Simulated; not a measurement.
# ZnAgF3, HSE06: a self-consistent calculation at fixed positions

Program: an electronic-structure code (development build), plane waves with its own PAW datasets. The cell is strained, with displaced atoms. It was generated, and needn't be a real material.

## Input

Lengths are in Å, energies in eV and positions fractional. Keys for the starting density, mixing and convergence are left out.

```yaml
crystal:
  lattice:
    - [3.857799, -0.001187, -0.005017]
    - [-0.001187, 3.859609, 0.00095]
    - [-0.005017, 0.00095, 3.866437]
  atoms:
    - { symbol: Zn, position: [0.503965, 0.492403, 0.50074] }
    - { symbol: Ag, position: [0.013546, 0.997534, 0.00537] }
    - { symbol: F, position: [0.498646, 0.486743, 0.00055] }
    - { symbol: F, position: [0.987297, 0.473086, 0.483331] }
    - { symbol: F, position: [0.488684, 0.000494, 0.509858] }
kpoints:
  mp_grid: { grid: [3, 3, 3], shift: [0, 0, 0] }
magnetization:
  spin_polarized: false
scf:
  occupations: { method: fermi_dirac }
hamiltonian:
  pseudopotentials: { kind: paw }
  xc: hse06
basis:
  ecutwfc: 420
```

## Result

The hybrid ran on the mesh above. Its free energy and density were then corrected to a 5×5×5 mesh, by adding the change that a PBE run showed between the two meshes.

- Free energy: -13337.6950 eV per cell, -2667.5390 eV per atom (its zero depends on the PAW datasets)
- Valence electrons: 52
- k-points at the start of the run: 14
- Spin: not polarised

Electrons near each atom are the smooth valence density's integral over a sphere (radii in Å: Zn 1.40, Ag 1.40, F 0.96). The spheres may overlap, only waves up to 11 Å⁻¹ are summed, and the values aren't ionic charges.

| Atom | Electrons |
|---|---|
| Zn 1 | 12.38 |
| Ag 2 | 17.68 |
| F 3 | 6.80 |
| F 4 | 6.80 |
| F 5 | 6.80 |

Long-wave Fourier components of the smooth valence density, as its integral over the cell times exp(-iG·r), in electrons:

| h k l | d, Å | Re | Im |
|---|---|---|---|
| 0 0 1 | 3.866 | -0.81 | -0.73 |
| 0 1 0 | 3.860 | -0.73 | -1.78 |
| 1 0 0 | 3.858 | -0.90 | -1.01 |
| 1 0 -1 | 2.735 | 14.6 | -0.01 |
| 0 1 1 | 2.732 | 14.5 | 1.47 |
| 0 1 -1 | 2.731 | 14.6 | 0.58 |
| 1 -1 0 | 2.729 | 14.6 | -2.09 |
| 1 1 0 | 2.728 | 14.8 | -1.81 |
| 1 0 1 | 2.727 | 14.6 | -2.58 |
| 1 -1 -1 | 2.232 | 16.0 | -0.75 |
| 1 1 -1 | 2.230 | 16.0 | 1.11 |
| 1 -1 1 | 2.228 | 16.0 | -0.99 |
| 1 1 1 | 2.227 | 15.8 | 0.84 |
| 0 0 2 | 1.933 | 26.0 | -0.31 |

This state isn't known to be the ground state.
